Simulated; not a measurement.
# Cu2F4, PBE +U: a self-consistent calculation at fixed positions

Program: an electronic-structure code (development build), plane waves with its own PAW datasets. The cell is a known structure type with other elements put in, at an estimated volume. It was generated, and needn't be a real material.

## Input

Lengths are in Å, energies in eV and positions fractional. Keys for the starting density, mixing and convergence are left out.

```yaml
crystal:
  lattice:
    - [4.68725672, 0.0, 0.0]
    - [0.0, 4.68725672, 0.0]
    - [0.0, 0.0, 3.08117606]
  atoms:
    - { symbol: Cu, position: [0.0, 0.0, 0.0], spin: 1.0 }
    - { symbol: Cu, position: [0.5, 0.5, 0.5], spin: 1.0 }
    - { symbol: F, position: [0.304, 0.304, 0.0] }
    - { symbol: F, position: [0.696, 0.696, 0.0] }
    - { symbol: F, position: [0.804, 0.196, 0.5] }
    - { symbol: F, position: [0.196, 0.804, 0.5] }
kpoints:
  mp_grid: { grid: [4, 4, 6], shift: [0.5, 0.5, 0.0] }
magnetization:
  spin_polarized: true
scf:
  occupations: { method: gaussian, width: 0.042 }
hamiltonian:
  pseudopotentials: { kind: paw }
  xc: pbe
  hubbard:
    projectors: all-electron-ortho-atomic
    sites: [{ species: Cu, l: d, u_eff: 5.17 }]
basis:
  ecutwfc: 420
```

## Result

- Free energy: -16479.8140 eV per cell, -2746.6357 eV per atom (its zero depends on the PAW datasets)
- Energy extrapolated to zero smearing: -16479.8140 eV per cell
- Valence electrons: 66
- k-points at the start of the run: 48 (the crystal's symmetry wasn't imposed)
- Spin: collinear
- Total spin moment of the cell: about 0.0 μB

Electrons near each atom are the smooth valence density's integral over a sphere (radii in Å: Cu 1.40, F 0.96). The spheres may overlap, only waves up to 11 Å⁻¹ are summed, and the values aren't ionic charges. The spin moments are the program's own, from other spheres that don't overlap.

| Atom | Electrons | Spin moment, μB |
|---|---|---|
| Cu 1 | 18.74 | -0.80 |
| Cu 2 | 18.74 | 0.80 |
| F 3 | 6.73 | -0.03 |
| F 4 | 6.73 | -0.03 |
| F 5 | 6.73 | 0.03 |
| F 6 | 6.73 | 0.03 |

Long-wave Fourier components of the smooth valence density, as its integral over the cell times exp(-iG·r), in electrons:

| h k l | d, Å | Re | Im |
|---|---|---|---|
| 1 1 0 | 3.314 | 32.3 | 0.00 |
| 1 -1 0 | 3.314 | 32.3 | 0.00 |
| 0 1 1 | 2.575 | 20.0 | 0.00 |
| 0 1 -1 | 2.575 | 20.0 | 0.00 |
| 1 0 1 | 2.575 | 20.0 | 0.00 |
| 1 0 -1 | 2.575 | 20.0 | 0.00 |
| 0 2 0 | 2.344 | 11.0 | 0.00 |
| 2 0 0 | 2.344 | 11.0 | 0.00 |
| 1 1 1 | 2.257 | -15.9 | 0.00 |
| 1 1 -1 | 2.257 | -15.9 | 0.00 |
| 1 -1 1 | 2.257 | 15.9 | 0.00 |
| 1 -1 -1 | 2.257 | 15.9 | 0.00 |
| 1 2 0 | 2.096 | 10.1 | 0.00 |
| 1 -2 0 | 2.096 | -10.1 | 0.00 |

This state isn't known to be the ground state.
